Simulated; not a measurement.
# FeNMn3, a composed functional: a self-consistent calculation at fixed positions

Program: an electronic-structure code (development build), plane waves with its own PAW datasets. The cell is a known structure type with other elements put in, then strained and with its atoms displaced. It was generated, and needn't be a real material.

## Input

Lengths are in Å, energies in eV and positions fractional. Keys for the starting density, mixing and convergence are left out.

```yaml
crystal:
  lattice:
    - [3.976673, -0.118345, -0.004872]
    - [-0.118345, 3.872486, 0.021599]
    - [-0.004872, 0.021599, 3.961129]
  atoms:
    - { symbol: Fe, position: [0.024267, 0.001271, 0.99356], spin: 4.0 }
    - { symbol: "N", position: [0.493562, 0.503451, 0.501821] }
    - { symbol: Mn, position: [0.009628, 0.483899, 0.49476], spin: -4.5 }
    - { symbol: Mn, position: [0.50362, 0.013553, 0.512224], spin: 4.5 }
    - { symbol: Mn, position: [0.496964, 0.488792, 0.996692], spin: -4.5 }
kpoints:
  mp_grid: { grid: [3, 3, 3], shift: [0, 0, 0] }
magnetization:
  spin_polarized: true
scf:
  occupations: { method: fermi_dirac }
hamiltonian:
  pseudopotentials: { kind: paw }
  xc:
    exchange: pbe
    correlation: pbe
    exx: [{ coeff: 0.272, omega: 0.492 }, { coeff: 0.109 }]
basis:
  ecutwfc: 420
```

## Result

The hybrid ran on the mesh above. Its free energy and density were then corrected to a 5×5×5 mesh, by adding the change that a PBE run showed between the two meshes.

- Free energy: -16557.5334 eV per cell, -3311.5067 eV per atom (its zero depends on the PAW datasets)
- Valence electrons: 66
- k-points at the start of the run: 14
- Spin: collinear
- Total spin moment of the cell: about -1.5 μB

Electrons near each atom are the smooth valence density's integral over a sphere (radii in Å: Fe 1.40, N 1.02, Mn 1.40). The spheres may overlap, only waves up to 11 Å⁻¹ are summed, and the values aren't ionic charges. The spin moments are the program's own, from other spheres that don't overlap.

| Atom | Electrons | Spin moment, μB |
|---|---|---|
| Fe 1 | 15.50 | 2.81 |
| N 2 | 5.24 | 0.06 |
| Mn 3 | 14.72 | -3.43 |
| Mn 4 | 14.91 | 3.25 |
| Mn 5 | 14.73 | -3.47 |

Long-wave Fourier components of the smooth valence density, as its integral over the cell times exp(-iG·r), in electrons:

| h k l | d, Å | Re | Im |
|---|---|---|---|
| 1 0 0 | 3.971 | -3.03 | -2.84 |
| 0 0 1 | 3.961 | -2.83 | 1.36 |
| 0 1 0 | 3.867 | -2.64 | -3.06 |
| 1 -1 0 | 2.858 | 4.33 | -0.92 |
| 1 0 -1 | 2.807 | 4.10 | -0.46 |
| 1 0 1 | 2.802 | 4.14 | -2.24 |
| 0 1 1 | 2.782 | 4.30 | 2.26 |
| 0 1 -1 | 2.752 | 4.17 | -0.30 |
| 1 1 0 | 2.691 | 4.01 | -0.14 |
| 1 -1 -1 | 2.328 | 32.3 | -3.06 |
| 1 -1 1 | 2.307 | 32.4 | -2.60 |
| 1 1 1 | 2.232 | 31.4 | -1.14 |
| 1 1 -1 | 2.219 | 31.3 | -1.56 |
| 2 0 0 | 1.986 | 32.4 | -3.28 |

This state isn't known to be the ground state.
